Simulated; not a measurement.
# Sb4Nd2Au2, r2SCAN: a self-consistent calculation at fixed positions

Program: an electronic-structure code (development build), plane waves with its own PAW datasets. The cell is a known structure type with other elements put in, then strained and with its atoms displaced. It was generated, and needn't be a real material.

## Input

Lengths are in Å, energies in eV and positions fractional. Keys for the starting density, mixing and convergence are left out.

```yaml
crystal:
  lattice:
    - [4.542789, 0.001725, -0.007574]
    - [0.001725, 4.54731, 0.052681]
    - [-0.016227, 0.11286, 9.84924]
  atoms:
    - { symbol: Sb, position: [0.23239, 0.23514, 0.796768] }
    - { symbol: Sb, position: [0.72208, 0.754571, 0.158429] }
    - { symbol: Nd, position: [0.772256, 0.709516, 0.764417] }
    - { symbol: Nd, position: [0.196769, 0.274644, 0.23187] }
    - { symbol: Sb, position: [0.766414, 0.239397, 0.508151] }
    - { symbol: Sb, position: [0.302837, 0.778203, 0.494158] }
    - { symbol: Au, position: [0.755747, 0.203687, 0.985182] }
    - { symbol: Au, position: [0.336636, 0.7594, 0.010285] }
kpoints:
  mp_grid: { grid: [4, 4, 2], shift: [0.5, 0.5, 0.5] }
magnetization:
  spin_polarized: false
scf:
  occupations: { method: fermi_dirac, width: 0.0403 }
  lower_state_search: standard
hamiltonian:
  pseudopotentials: { kind: paw }
  xc: r2scan
basis:
  ecutwfc: 500
```

## Result

- Free energy: -67012.6744 eV per cell, -8376.5843 eV per atom (its zero depends on the PAW datasets)
- Energy extrapolated to zero smearing: -67012.5949 eV per cell
- Valence electrons: 126
- k-points at the start of the run: 16
- Spin: not polarised

Electrons near each atom are the smooth valence density's integral over a sphere (radii in Å: Sb 1.40, Nd 1.40, Au 1.40). The spheres may overlap, only waves up to 11 Å⁻¹ are summed, and the values aren't ionic charges.

| Atom | Electrons |
|---|---|
| Sb 1 | 13.15 |
| Sb 2 | 13.50 |
| Nd 3 | 11.54 |
| Nd 4 | 11.50 |
| Sb 5 | 13.05 |
| Sb 6 | 13.04 |
| Au 7 | 18.00 |
| Au 8 | 18.16 |

Long-wave Fourier components of the smooth valence density, as its integral over the cell times exp(-iG·r), in electrons:

| h k l | d, Å | Re | Im |
|---|---|---|---|
| 0 0 1 | 9.847 | 22.2 | 2.44 |
| 0 0 2 | 4.924 | 20.1 | -4.22 |
| 0 1 0 | 4.546 | 5.53 | 0.32 |
| 1 0 0 | 4.543 | -6.10 | 3.14 |
| 0 1 1 | 4.164 | 7.99 | 3.47 |
| 1 0 -1 | 4.130 | -4.07 | 2.30 |
| 1 0 1 | 4.120 | -5.48 | 5.92 |
| 0 1 -1 | 4.092 | -3.17 | 3.17 |
| 0 1 2 | 3.379 | 22.4 | 5.49 |
| 1 0 -2 | 3.344 | -20.8 | 3.49 |
| 1 0 2 | 3.333 | -2.93 | 8.23 |
| 0 1 -2 | 3.303 | -4.68 | 3.74 |
| 0 0 3 | 3.282 | -15.5 | -6.33 |
| 1 1 0 | 3.215 | 7.48 | -14.2 |

This state isn't known to be the ground state.
